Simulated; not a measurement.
# Cl12Ru4, a composed functional: a self-consistent calculation at fixed positions

Program: an electronic-structure code (development build), plane waves with its own PAW datasets. The cell is a crystal's, with a point defect. It was generated, and needn't be a real material.

## Input

Lengths are in Å, energies in eV and positions fractional. Keys for the starting density, mixing and convergence are left out.

```yaml
crystal:
  lattice:
    - [10.74305, -0.228575, -0.244837]
    - [-0.121764, 5.579002, 0.02823]
    - [-0.141357, 0.030595, 6.34263]
  atoms:
    - { symbol: Cl, position: [0.595523, 0.277009, 0.593067] }
    - { symbol: Cl, position: [0.910978, 0.320335, 0.591022] }
    - { symbol: Cl, position: [0.116669, 0.712714, 0.41508] }
    - { symbol: Cl, position: [0.403285, 0.77616, 0.352996] }
    - { symbol: Cl, position: [0.240933, 0.00545, 0.268495] }
    - { symbol: Ru, position: [0.254307, 0.481035, 0.273202] }
    - { symbol: Ru, position: [0.739212, 0.987097, 0.727781] }
    - { symbol: Ru, position: [0.750663, 0.5016, 0.715946] }
    - { symbol: Cl, position: [0.409511, 0.266712, 0.085741] }
    - { symbol: Cl, position: [0.103931, 0.270382, 0.090214] }
    - { symbol: Cl, position: [0.903612, 0.74977, 0.933487] }
    - { symbol: Ru, position: [0.601721, 0.755986, 0.907085] }
    - { symbol: Cl, position: [0.233296, 0.249238, 0.588973] }
    - { symbol: Cl, position: [0.744431, 0.761293, 0.426809] }
    - { symbol: Cl, position: [0.241304, 0.765243, 0.978909] }
    - { symbol: Cl, position: [0.765879, 0.256936, 0.04105] }
kpoints:
  mp_grid: { grid: [2, 3, 3], shift: [0.0, 0.5, 0.5] }
magnetization:
  spin_polarized: false
scf:
  occupations: { method: methfessel_paxton, width: 0.0165 }
  lower_state_search: "off"
hamiltonian:
  pseudopotentials: { kind: paw }
  xc:
    exchange: { pbe: { weight: 1.0, kappa: 0.592, mu: 0.117 } }
    correlation: { pbe: { weight: 1.0, beta: 0.0818 } }
basis:
  ecutwfc: 420
```

## Result

- Free energy: -35830.4917 eV per cell, -2239.4057 eV per atom (its zero depends on the PAW datasets)
- Energy extrapolated to zero smearing: -35830.4917 eV per cell
- Valence electrons: 148
- k-points at the start of the run: 10
- Spin: not polarised

Electrons near each atom are the smooth valence density's integral over a sphere (radii in Å: Cl 1.28, Ru 1.40). The spheres may overlap, only waves up to 11 Å⁻¹ are summed, and the values aren't ionic charges.

| Atom | Electrons |
|---|---|
| Cl 1 | 6.32 |
| Cl 2 | 6.24 |
| Cl 3 | 6.26 |
| Cl 4 | 6.24 |
| Cl 5 | 6.30 |
| Ru 6 | 15.41 |
| Ru 7 | 15.25 |
| Ru 8 | 15.52 |
| Cl 9 | 6.15 |
| Cl 10 | 6.23 |
| Cl 11 | 6.14 |
| Ru 12 | 14.88 |
| Cl 13 | 6.14 |
| Cl 14 | 6.25 |
| Cl 15 | 6.16 |
| Cl 16 | 6.14 |

Long-wave Fourier components of the smooth valence density, as the integral over the cell of the density times exp(-iG·r), in electrons:

| h k l | d, Å | Re | Im |
|---|---|---|---|
| 1 0 0 | 10.727 | -6.95 | 13.0 |
| 0 0 1 | 6.338 | 2.31 | 10.4 |
| 0 1 0 | 5.575 | -11.9 | 7.49 |
| 1 0 -1 | 5.567 | 49.4 | 4.57 |
| 2 0 0 | 5.364 | -50.7 | -10.9 |
| 1 0 1 | 5.353 | -59.3 | -1.34 |
| 1 -1 0 | 5.036 | 4.25 | 13.7 |
| 1 1 0 | 4.862 | -11.4 | -0.01 |
| 0 1 1 | 4.204 | 1.94 | 13.3 |
| 2 0 -1 | 4.188 | -0.09 | 3.21 |
| 0 1 -1 | 4.168 | 6.83 | 0.46 |
| 2 0 1 | 4.007 | 15.6 | -7.83 |
| 1 -1 -1 | 3.999 | -0.62 | 2.22 |
| 2 -1 0 | 3.951 | -1.85 | -3.14 |

This state isn't known to be the ground state.
